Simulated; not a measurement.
# SSe3Lu4, r2SCAN: a self-consistent calculation at fixed positions

Program: an electronic-structure code (development build), plane waves with its own PAW datasets. The cell is a crystal's, with a point defect. It was generated, and needn't be a real material.

## Input

Lengths are in Å, energies in eV and positions fractional. Keys for the starting density, mixing and convergence are left out.

```yaml
crystal:
  lattice:
    - [-2.821907, 2.73075, 5.466878]
    - [2.703016, -2.684182, 5.384148]
    - [2.831556, 2.776561, -0.018081]
  atoms:
    - { symbol: S, position: [0.244788, 0.252949, 0.994055] }
    - { symbol: Se, position: [0.2411, 0.755989, 0.500089] }
    - { symbol: Se, position: [0.752801, 0.248931, 0.497503] }
    - { symbol: Se, position: [0.757564, 0.749259, 0.998212] }
    - { symbol: Lu, position: [0.000684, 0.998132, 0.989684] }
    - { symbol: Lu, position: [0.002254, 0.49555, 0.50024] }
    - { symbol: Lu, position: [0.500014, 0.994146, 0.516385] }
    - { symbol: Lu, position: [0.505806, 0.500918, 0.017255] }
kpoints:
  mp_grid: { grid: [3, 3, 5], shift: [0.0, 0.5, 0.0] }
magnetization:
  spin_polarized: false
scf:
  occupations: { method: fermi_dirac }
  lower_state_search: "off"
hamiltonian:
  pseudopotentials: { kind: paw }
  xc: r2scan
basis:
  ecutwfc: 500
```

## Result

- Free energy: -76329.4708 eV per cell, -9541.1838 eV per atom (its zero depends on the PAW datasets)
- Energy extrapolated to zero smearing: -76329.4176 eV per cell
- Valence electrons: 154
- k-points at the start of the run: 23
- Spin: not polarised

Electrons near each atom are the smooth valence density's integral over a sphere (radii in Å: S 1.32, Se 1.40, Lu 1.40). The spheres may overlap, only waves up to 11 Å⁻¹ are summed, and the values aren't ionic charges.

| Atom | Electrons |
|---|---|
| S 1 | 5.52 |
| Se 2 | 15.42 |
| Se 3 | 15.42 |
| Se 4 | 15.42 |
| Lu 5 | 23.05 |
| Lu 6 | 23.01 |
| Lu 7 | 22.97 |
| Lu 8 | 22.98 |

Long-wave Fourier components of the smooth valence density, as its integral over the cell times exp(-iG·r), in electrons:

| h k l | d, Å | Re | Im |
|---|---|---|---|
| 1 0 0 | 6.362 | 1.95 | 9.94 |
| 0 1 0 | 6.235 | 0.48 | 10.1 |
| 1 1 0 | 5.424 | 9.36 | -1.23 |
| 0 0 1 | 3.965 | -8.93 | 1.30 |
| 1 -1 0 | 3.867 | -8.77 | -0.70 |
| 1 0 -1 | 3.398 | -0.47 | 8.05 |
| 0 1 1 | 3.362 | -0.71 | 13.8 |
| 1 0 1 | 3.333 | 0.05 | 10.7 |
| 0 1 -1 | 3.329 | -0.16 | 3.66 |
| 2 1 0 | 3.303 | 0.04 | -6.25 |
| 1 2 0 | 3.249 | -0.17 | -7.81 |
| 1 1 -1 | 3.215 | 34.0 | 3.72 |
| 1 1 1 | 3.187 | 33.9 | -2.41 |
| 2 0 0 | 3.181 | 34.2 | -1.95 |

This state isn't known to be the ground state.
